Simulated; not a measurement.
# FAs2La4, HSE06: a self-consistent calculation at fixed positions

Program: an electronic-structure code (development build), plane waves with its own PAW datasets. The cell is a known structure type with other elements put in, at an estimated volume. It was generated, and needn't be a real material.

## Input

Lengths are in Å, energies in eV and positions fractional. Keys for the starting density, mixing and convergence are left out.

```yaml
crystal:
  lattice:
    - [0.0, 4.867267, 0.0]
    - [4.867267, 0.0, 0.0]
    - [2.433633, 2.433633, -8.223136]
  atoms:
    - { symbol: F, position: [0.5, 0.5, 0.0] }
    - { symbol: As, position: [0.1356, 0.1356, 0.7288] }
    - { symbol: As, position: [0.8644, 0.8644, 0.2712] }
    - { symbol: La, position: [0.3261, 0.3261, 0.3478] }
    - { symbol: La, position: [0.6739, 0.6739, 0.6522] }
    - { symbol: La, position: [0.5, 0.0, 0.0] }
    - { symbol: La, position: [0.0, 0.5, 0.0] }
kpoints:
  mp_grid: { grid: [2, 2, 1], shift: [0, 0, 0] }
magnetization:
  spin_polarized: false
scf:
  occupations: { method: fermi_dirac }
hamiltonian:
  pseudopotentials: { kind: paw }
  xc: hse06
basis:
  ecutwfc: 420
```

## Result

The hybrid ran on the mesh above. Its free energy and density were then corrected to a 4×4×3 mesh, by adding the change that a PBE run showed between the two meshes.

- Free energy: -35548.4842 eV per cell, -5078.3549 eV per atom (its zero depends on the PAW datasets)
- Valence electrons: 81
- k-points at the start of the run: 3
- Spin: not polarised

Electrons near each atom are the smooth valence density's integral over a sphere (radii in Å: F 0.96, As 1.40, La 1.40). The spheres may overlap, only waves up to 11 Å⁻¹ are summed, and the values aren't ionic charges.

| Atom | Electrons |
|---|---|
| F 1 | 6.81 |
| As 2 | 13.99 |
| As 3 | 13.99 |
| La 4 | 8.11 |
| La 5 | 8.11 |
| La 6 | 8.32 |
| La 7 | 8.32 |

Long-wave Fourier components of the smooth valence density, as its integral over the cell times exp(-iG·r), in electrons:

| h k l | d, Å | Re | Im |
|---|---|---|---|
| 0 0 1 | 8.223 | 11.0 | 0.00 |
| 0 1 0 | 4.667 | 4.09 | 0.00 |
| 0 1 1 | 4.667 | 4.09 | 0.00 |
| 1 0 0 | 4.667 | 4.09 | 0.00 |
| 1 0 1 | 4.667 | 4.09 | 0.00 |
| 0 0 2 | 4.112 | -8.99 | 0.00 |
| 0 1 2 | 3.640 | -14.4 | 0.00 |
| 0 1 -1 | 3.640 | -14.4 | 0.00 |
| 1 0 2 | 3.640 | -14.4 | 0.00 |
| 1 0 -1 | 3.640 | -14.4 | 0.00 |
| 1 -1 0 | 3.442 | 27.5 | 0.00 |
| 1 1 1 | 3.442 | 27.6 | 0.00 |
| 1 -1 1 | 3.175 | -10.9 | 0.00 |
| 1 -1 -1 | 3.175 | -10.9 | 0.00 |

This state isn't known to be the ground state.
